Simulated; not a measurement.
# Ir4Ga2Cd, r2SCAN: a self-consistent calculation at fixed positions

Program: an electronic-structure code (development build), plane waves with its own PAW datasets. The cell is a known structure type with other elements put in, at an estimated volume. It was generated, and needn't be a real material.

## Input

Lengths are in Å, energies in eV and positions fractional. Keys for the starting density, mixing and convergence are left out.

```yaml
crystal:
  lattice:
    - [0.0, 5.140551, 0.0]
    - [5.140551, 0.0, 0.0]
    - [2.570276, 2.570276, -4.802204]
  atoms:
    - { symbol: Ir, position: [0.39, 0.38, 0.74] }
    - { symbol: Ir, position: [0.62, 0.13, 0.26] }
    - { symbol: Ir, position: [0.87, 0.88, 0.74] }
    - { symbol: Ir, position: [0.12, 0.61, 0.26] }
    - { symbol: Ga, position: [0.75, 0.25, 0.5] }
    - { symbol: Ga, position: [0.5, 0.5, 0.0] }
    - { symbol: Cd, position: [0.0, 0.0, 0.0] }
kpoints:
  mp_grid: { grid: [4, 4, 4], shift: [0.0, 0.0, 0.5] }
magnetization:
  spin_polarized: false
scf:
  occupations: { method: fermi_dirac }
  lower_state_search: "off"
hamiltonian:
  pseudopotentials: { kind: paw }
  xc: r2scan
basis:
  ecutwfc: 500
```

## Result

- Free energy: -63626.7469 eV per cell, -9089.5353 eV per atom (its zero depends on the PAW datasets)
- Energy extrapolated to zero smearing: -63626.6437 eV per cell
- Valence electrons: 114
- k-points at the start of the run: 12
- Spin: not polarised

Electrons near each atom are the smooth valence density's integral over a sphere (radii in Å: Ir 1.40, Ga 1.40, Cd 1.40). The spheres may overlap, only waves up to 11 Å⁻¹ are summed, and the values aren't ionic charges.

| Atom | Electrons |
|---|---|
| Ir 1 | 16.42 |
| Ir 2 | 16.42 |
| Ir 3 | 16.42 |
| Ir 4 | 16.42 |
| Ga 5 | 14.22 |
| Ga 6 | 13.73 |
| Cd 7 | 20.10 |

Long-wave Fourier components of the smooth valence density, as its integral over the cell times exp(-iG·r), in electrons:

| h k l | d, Å | Re | Im |
|---|---|---|---|
| 0 0 1 | 4.802 | 13.4 | 0.00 |
| 0 1 0 | 4.532 | 4.44 | -12.2 |
| 1 0 0 | 4.532 | 4.44 | 12.2 |
| 1 0 1 | 4.532 | 4.44 | -12.2 |
| 0 1 1 | 4.532 | 4.44 | 12.2 |
| 1 1 1 | 3.635 | 14.9 | 0.00 |
| 1 -1 0 | 3.635 | 14.9 | 0.00 |
| 1 1 0 | 2.898 | 31.0 | 38.5 |
| 1 1 2 | 2.898 | 31.0 | -38.5 |
| 1 -1 1 | 2.898 | 31.0 | 38.5 |
| 1 -1 -1 | 2.898 | 31.0 | -38.5 |
| 0 1 -1 | 2.717 | 4.73 | 7.80 |
| 1 0 2 | 2.717 | 4.73 | 7.80 |
| 0 1 2 | 2.717 | 4.73 | -7.80 |

This state isn't known to be the ground state.
